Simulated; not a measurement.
# Ge2O10Li2Ta2, PBE: a self-consistent calculation at fixed positions

Program: an electronic-structure code (development build), plane waves with its own PAW datasets. The cell matches entry 1535358 of the Crystallography Open Database, at 0.994 times its volume per atom.

## Input

Lengths are in Å, energies in eV and positions fractional. Keys for the starting density, mixing and convergence are left out.

```yaml
crystal:
  lattice:
    - [3.787055, 4.057024, 0.0]
    - [3.787055, -4.057024, 0.0]
    - [3.696044, 0.0, -6.519453]
  atoms:
    - { symbol: Ge, position: [0.3603, 0.6397, 0.75] }
    - { symbol: Ge, position: [0.6397, 0.3603, 0.25] }
    - { symbol: O, position: [0.7018, 0.6972, 0.6474] }
    - { symbol: O, position: [0.3028, 0.2982, 0.8526] }
    - { symbol: O, position: [0.2982, 0.3028, 0.3526] }
    - { symbol: O, position: [0.6972, 0.7018, 0.1474] }
    - { symbol: O, position: [0.2398, 0.7666, 0.9359] }
    - { symbol: O, position: [0.2334, 0.7602, 0.5641] }
    - { symbol: O, position: [0.7602, 0.2334, 0.0641] }
    - { symbol: O, position: [0.7666, 0.2398, 0.4359] }
    - { symbol: O, position: [0.0688, 0.9312, 0.25] }
    - { symbol: O, position: [0.9312, 0.0688, 0.75] }
    - { symbol: Li, position: [0.292, 0.708, 0.25] }
    - { symbol: Li, position: [0.708, 0.292, 0.75] }
    - { symbol: Ta, position: [0.0, 0.0, 0.0] }
    - { symbol: Ta, position: [0.0, 0.0, 0.5] }
kpoints:
  mp_grid: { grid: [4, 4, 3], shift: [0.0, 0.0, 0.0] }
magnetization:
  spin_polarized: false
scf:
  occupations: { method: gaussian, width: 0.0679 }
  lower_state_search: "off"
hamiltonian:
  pseudopotentials: { kind: paw }
  xc: pbe
basis:
  ecutwfc: 420
```

## Result

- Free energy: -34550.1978 eV per cell, -2159.3874 eV per atom (its zero depends on the PAW datasets)
- Energy extrapolated to zero smearing: -34550.1978 eV per cell
- Valence electrons: 120
- k-points at the start of the run: 17
- Spin: not polarised

Electrons near each atom are the smooth valence density's integral over a sphere (radii in Å: Ge 1.40, O 0.95, Li 1.40, Ta 1.40). The spheres may overlap, only waves up to 11 Å⁻¹ are summed, and the values aren't ionic charges.

| Atom | Electrons |
|---|---|
| Ge 1 | 15.15 |
| Ge 2 | 15.15 |
| O 3 | 5.83 |
| O 4 | 5.83 |
| O 5 | 5.83 |
| O 6 | 5.83 |
| O 7 | 5.82 |
| O 8 | 5.82 |
| O 9 | 5.82 |
| O 10 | 5.82 |
| O 11 | 5.85 |
| O 12 | 5.85 |
| Li 13 | 3.29 |
| Li 14 | 3.29 |
| Ta 15 | 11.91 |
| Ta 16 | 11.91 |

Long-wave Fourier components of the smooth valence density, as its integral over the cell times exp(-iG·r), in electrons:

| h k l | d, Å | Re | Im |
|---|---|---|---|
| 0 1 0 | 5.115 | 8.10 | 0.00 |
| 1 0 0 | 5.115 | 8.10 | 0.00 |
| 0 1 1 | 5.077 | -16.8 | 0.00 |
| 1 0 1 | 5.077 | 16.8 | 0.00 |
| 1 -1 0 | 4.057 | 16.3 | 0.00 |
| 1 -1 1 | 3.445 | -23.6 | 0.00 |
| 1 -1 -1 | 3.445 | 23.6 | 0.00 |
| 0 1 -1 | 3.436 | 15.7 | 0.00 |
| 1 0 -1 | 3.436 | -15.7 | 0.00 |
| 0 1 2 | 3.402 | 40.0 | 0.00 |
| 1 0 2 | 3.402 | 40.0 | 0.00 |
| 1 1 0 | 3.295 | 50.9 | 0.00 |
| 0 0 2 | 3.260 | -11.4 | 0.00 |
| 1 1 2 | 3.255 | -12.1 | 0.00 |

This state isn't known to be the ground state.
